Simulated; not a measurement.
# Cd2Br6Cs2, r2SCAN: a self-consistent calculation at fixed positions

Program: an electronic-structure code (development build), plane waves with its own PAW datasets. The cell is strained, with displaced atoms. It was generated, and needn't be a real material.

## Input

Lengths are in Å, energies in eV and positions fractional. Keys for the starting density, mixing and convergence are left out.

```yaml
crystal:
  lattice:
    - [3.318144, 5.747874, 0.000307]
    - [-3.317258, 5.747362, -6.4e-05]
    - [0.000319, 0.000121, 5.703763]
  atoms:
    - { symbol: Cd, position: [0.017336, 0.987878, 0.954922] }
    - { symbol: Cd, position: [0.030617, 0.941346, 0.478129] }
    - { symbol: Br, position: [0.244895, 0.596603, 0.281229] }
    - { symbol: Br, position: [0.407498, 0.807458, 0.77017] }
    - { symbol: Br, position: [0.185853, 0.248429, 0.269574] }
    - { symbol: Br, position: [0.788079, 0.370952, 0.74734] }
    - { symbol: Br, position: [0.590096, 0.157828, 0.297135] }
    - { symbol: Br, position: [0.850105, 0.763628, 0.720002] }
    - { symbol: Cs, position: [0.701806, 0.648895, 0.244117] }
    - { symbol: Cs, position: [0.286696, 0.357412, 0.723977] }
kpoints:
  mp_grid: { grid: [3, 3, 3], shift: [0.0, 0.0, 0.0] }
magnetization:
  spin_polarized: false
scf:
  occupations: { method: methfessel_paxton, width: 0.1564 }
  lower_state_search: "off"
hamiltonian:
  pseudopotentials: { kind: paw }
  xc: r2scan
basis:
  ecutwfc: 500
```

## Result

- Free energy: -44667.1619 eV per cell, -4466.7162 eV per atom (its zero depends on the PAW datasets)
- Energy extrapolated to zero smearing: -44667.1619 eV per cell
- Valence electrons: 100
- k-points at the start of the run: 14
- Spin: not polarised

Electrons near each atom are the smooth valence density's integral over a sphere (radii in Å: Cd 1.40, Br 1.40, Cs 1.40). The spheres may overlap, only waves up to 11 Å⁻¹ are summed, and the values aren't ionic charges.

| Atom | Electrons |
|---|---|
| Cd 1 | 18.84 |
| Cd 2 | 19.04 |
| Br 3 | 6.55 |
| Br 4 | 6.35 |
| Br 5 | 6.46 |
| Br 6 | 6.33 |
| Br 7 | 6.39 |
| Br 8 | 6.44 |
| Cs 9 | 6.83 |
| Cs 10 | 6.90 |

Long-wave Fourier components of the smooth valence density, as the integral over the cell of the density times exp(-iG·r), in electrons:

| h k l | d, Å | Re | Im |
|---|---|---|---|
| 1 1 0 | 5.748 | 25.0 | 3.89 |
| 1 0 0 | 5.747 | 29.0 | -6.23 |
| 0 1 0 | 5.746 | 23.3 | 7.40 |
| 0 0 1 | 5.704 | -5.14 | 2.62 |
| 1 1 1 | 4.049 | 4.72 | -2.85 |
| 1 0 1 | 4.049 | -2.30 | 6.05 |
| 1 1 -1 | 4.048 | -3.07 | -10.7 |
| 0 1 -1 | 4.048 | 3.46 | -5.15 |
| 1 0 -1 | 4.048 | 1.64 | -2.33 |
| 0 1 1 | 4.048 | -1.43 | -0.57 |
| 2 1 0 | 3.318 | 30.9 | -1.52 |
| 1 2 0 | 3.318 | 29.3 | 9.57 |
| 1 -1 0 | 3.318 | 27.7 | -8.63 |
| 2 2 0 | 2.874 | 18.7 | 1.77 |

This state isn't known to be the ground state.
